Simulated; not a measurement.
# B2Tb, PBE: a self-consistent calculation at fixed positions

Program: an electronic-structure code (development build), plane waves with its own PAW datasets. The cell matches entry 1510844 of the Crystallography Open Database, at 1.042 times its volume per atom.

## Input

Lengths are in Å, energies in eV and positions fractional. Keys for the starting density, mixing and convergence are left out.

```yaml
crystal:
  lattice:
    - [3.3418984, 0.0, 0.0]
    - [-1.6709492, 2.89416938, 0.0]
    - [0.0, 0.0, 3.94259458]
  atoms:
    - { symbol: B, position: [0.3333, 0.6667, 0.5] }
    - { symbol: B, position: [0.6666, 0.3333, 0.5] }
    - { symbol: Tb, position: [0.0, 0.0, 0.0], spin: 6, spin_axis: [1.0, 0.0, 0.0] }
kpoints:
  mp_grid: { grid: [6, 6, 5], shift: [0.0, 0.0, 0.0] }
magnetization:
  noncollinear: true
  spin_orbit: false
  spin_spiral: { q: [0.0, 0.0, 0.0] }
scf:
  occupations: { method: fermi_dirac }
hamiltonian:
  pseudopotentials: { kind: paw }
  xc: pbe
basis:
  ecutwfc: 420
```

## Result

- Free energy: -10257.2243 eV per cell, -3419.0748 eV per atom (its zero depends on the PAW datasets)
- Energy extrapolated to zero smearing: -10257.1536 eV per cell
- Valence electrons: 25
- k-points at the start of the run: 39
- Spin: spinor wavefunctions

Electrons near each atom are the smooth valence density's integral over a sphere (radii in Å: B 1.15, Tb 1.40). The spheres may overlap, only waves up to 11 Å⁻¹ are summed, and the values aren't ionic charges. The spin moments are the program's own, under a smooth weight round each atom that overlaps its neighbours', so an atom can show some of a neighbour's spin and they needn't add up to the total. Each is in the spiral's frame at its atom.

| Atom | Electrons | Spin moment (x, y, z), μB |
|---|---|---|
| B 1 | 2.87 | 0.03, 0.00, 0.00 |
| B 2 | 2.87 | 0.03, 0.00, 0.00 |
| Tb 3 | 16.88 | 5.88, 0.00, 0.00 |

Long-wave Fourier components of the smooth valence density, as its integral over the cell times exp(-iG·r), in electrons:

| h k l | d, Å | Re | Im |
|---|---|---|---|
| 0 0 1 | 3.943 | 9.91 | 0.00 |
| 0 1 0 | 2.894 | 9.81 | 0.00 |
| 1 0 0 | 2.894 | 9.81 | 0.00 |
| 1 -1 0 | 2.894 | 9.81 | 0.00 |
| 0 1 1 | 2.333 | 9.91 | 0.00 |
| 0 1 -1 | 2.333 | 9.91 | 0.00 |
| 1 0 1 | 2.333 | 9.91 | 0.00 |
| 1 0 -1 | 2.333 | 9.91 | 0.00 |
| 1 -1 1 | 2.333 | 9.91 | 0.00 |
| 1 -1 -1 | 2.333 | 9.91 | 0.00 |
| 0 0 2 | 1.971 | 8.17 | 0.00 |
| 1 1 0 | 1.671 | 5.92 | 0.00 |
| 1 -2 0 | 1.671 | 5.92 | 0.00 |
| 2 -1 0 | 1.671 | 5.92 | 0.00 |

This state isn't known to be the ground state. An open f shell has many self-consistent states, and a run often ends in a higher one.
